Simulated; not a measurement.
# Y4, a composed functional: a self-consistent calculation at fixed positions

Program: an electronic-structure code (development build), plane waves with its own PAW datasets. The cell is disordered. It was generated, and needn't be a real material.

## Input

Lengths are in Å, energies in eV and positions fractional. Keys for the starting density, mixing and convergence are left out.

```yaml
crystal:
  lattice:
    - [4.62209, -0.279064, -0.678834]
    - [-0.794176, 4.908571, 0.198214]
    - [-0.386589, -0.233013, 5.858221]
  atoms:
    - { symbol: "Y", position: [0.521724, 0.70542, 0.637602] }
    - { symbol: "Y", position: [0.892223, 0.276103, 0.510091] }
    - { symbol: "Y", position: [0.271211, 0.349683, 0.041171] }
    - { symbol: "Y", position: [0.900712, 0.779, 0.168682] }
kpoints:
  mp_grid: { grid: [4, 4, 3], shift: [0.0, 0.0, 0.0] }
magnetization:
  spin_polarized: false
scf:
  occupations: { method: fermi_dirac, width: 0.0834 }
  lower_state_search: "off"
hamiltonian:
  pseudopotentials: { kind: paw }
  xc: { exchange: r2scan, correlation: pbesol }
basis:
  ecutwfc: 500
```

## Result

- Free energy: -15463.3006 eV per cell, -3865.8252 eV per atom (its zero depends on the PAW datasets)
- Energy extrapolated to zero smearing: -15463.2292 eV per cell
- Valence electrons: 44
- k-points at the start of the run: 26
- Spin: not polarised

Electrons near each atom are the smooth valence density's integral over a sphere (radii in Å: Y 1.40). The spheres may overlap, only waves up to 11 Å⁻¹ are summed, and the values aren't ionic charges.

| Atom | Electrons |
|---|---|
| Y 1 | 8.91 |
| Y 2 | 8.96 |
| Y 3 | 8.91 |
| Y 4 | 8.96 |

Long-wave Fourier components of the smooth valence density, as its integral over the cell times exp(-iG·r), in electrons:

| h k l | d, Å | Re | Im |
|---|---|---|---|
| 0 0 1 | 5.744 | -1.69 | -2.68 |
| 0 1 0 | 4.849 | -6.76 | 1.18 |
| 1 0 0 | 4.461 | 3.49 | 2.65 |
| 1 0 -1 | 3.948 | 0.12 | -0.04 |
| 0 1 -1 | 3.774 | -0.73 | 1.78 |
| 1 -1 0 | 3.727 | 8.12 | 8.77 |
| 0 1 1 | 3.640 | -0.97 | -1.07 |
| 1 -1 -1 | 3.361 | 16.9 | -3.17 |
| 1 0 1 | 3.212 | 1.36 | -15.2 |
| 1 1 0 | 2.967 | -2.58 | -1.33 |
| 1 -1 1 | 2.935 | 2.34 | -8.73 |
| 0 0 2 | 2.872 | 5.71 | -11.9 |
| 1 1 -1 | 2.830 | -15.5 | 9.12 |
| 1 0 -2 | 2.685 | 0.74 | -3.57 |

This state isn't known to be the ground state.
